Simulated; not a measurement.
# Ni4Nb4Sb8, a composed functional: a self-consistent calculation at fixed positions

Program: an electronic-structure code (development build), plane waves with its own PAW datasets. The cell is a known structure type with other elements put in, then strained and with its atoms displaced. It was generated, and needn't be a real material.

## Input

Lengths are in Å, energies in eV and positions fractional. Keys for the starting density, mixing and convergence are left out.

```yaml
crystal:
  lattice:
    - [6.008337, 0.146242, -0.08349]
    - [0.090419, 3.683199, 0.059311]
    - [-0.187518, 0.215452, 13.629299]
  atoms:
    - { symbol: Ni, position: [0.994813, 0.222578, 0.411935] }
    - { symbol: Ni, position: [0.492657, 0.794468, 0.907164] }
    - { symbol: Ni, position: [0.526395, 0.228473, 0.081982] }
    - { symbol: Ni, position: [0.927611, 0.767788, 0.600442] }
    - { symbol: Nb, position: [0.027179, 0.168231, 0.18283] }
    - { symbol: Nb, position: [0.440812, 0.764359, 0.684261] }
    - { symbol: Nb, position: [0.508515, 0.18467, 0.363577] }
    - { symbol: Nb, position: [0.990713, 0.680195, 0.82923] }
    - { symbol: Sb, position: [0.228504, 0.285267, 0.98418] }
    - { symbol: Sb, position: [0.351528, 0.718783, 0.468329] }
    - { symbol: Sb, position: [0.653237, 0.208658, 0.527452] }
    - { symbol: Sb, position: [0.770191, 0.683098, 0.040682] }
    - { symbol: Sb, position: [0.129296, 0.201422, 0.663666] }
    - { symbol: Sb, position: [0.366374, 0.716373, 0.204473] }
    - { symbol: Sb, position: [0.661443, 0.257312, 0.819699] }
    - { symbol: Sb, position: [0.866317, 0.726565, 0.31144] }
kpoints:
  mp_grid: { grid: [3, 5, 2], shift: [0.0, 0.5, 0.5] }
magnetization:
  spin_polarized: false
scf:
  occupations: { method: fermi_dirac }
  lower_state_search: "off"
hamiltonian:
  pseudopotentials: { kind: paw }
  xc: { exchange: { rpw86: 0.48, slater: 0.52 }, correlation: pbe }
basis:
  ecutwfc: 420
```

## Result

- Free energy: -92379.2505 eV per cell, -5773.7032 eV per atom (its zero depends on the PAW datasets)
- Energy extrapolated to zero smearing: -92379.1166 eV per cell
- Valence electrons: 244
- k-points at the start of the run: 15
- Spin: not polarised

Electrons near each atom are the smooth valence density's integral over a sphere (radii in Å: Ni 1.38, Nb 1.40, Sb 1.40). The spheres may overlap, only waves up to 11 Å⁻¹ are summed, and the values aren't ionic charges.

| Atom | Electrons |
|---|---|
| Ni 1 | 17.77 |
| Ni 2 | 17.96 |
| Ni 3 | 18.15 |
| Ni 4 | 17.95 |
| Nb 5 | 11.42 |
| Nb 6 | 11.43 |
| Nb 7 | 11.85 |
| Nb 8 | 11.27 |
| Sb 9 | 13.36 |
| Sb 10 | 13.56 |
| Sb 11 | 13.62 |
| Sb 12 | 13.31 |
| Sb 13 | 13.60 |
| Sb 14 | 13.33 |
| Sb 15 | 13.47 |
| Sb 16 | 13.45 |

Long-wave Fourier components of the smooth valence density, as its integral over the cell times exp(-iG·r), in electrons:

| h k l | d, Å | Re | Im |
|---|---|---|---|
| 0 0 1 | 13.620 | -4.05 | -0.64 |
| 0 0 2 | 6.810 | 19.1 | 1.32 |
| 1 0 0 | 6.001 | -10.5 | 7.08 |
| 1 0 -1 | 5.551 | -26.9 | -0.81 |
| 1 0 1 | 5.434 | -30.9 | -1.95 |
| 1 0 -2 | 4.568 | -8.94 | 9.91 |
| 0 0 3 | 4.540 | 4.50 | -2.72 |
| 1 0 2 | 4.439 | -21.8 | -1.18 |
| 0 1 0 | 3.678 | 8.17 | 0.14 |
| 1 0 -3 | 3.672 | 11.0 | -12.1 |
| 0 1 1 | 3.581 | -23.3 | 0.33 |
| 1 0 3 | 3.571 | 16.9 | 1.50 |
| 0 1 -1 | 3.522 | 4.34 | 0.83 |
| 0 0 4 | 3.405 | -23.8 | 0.89 |

This state isn't known to be the ground state.
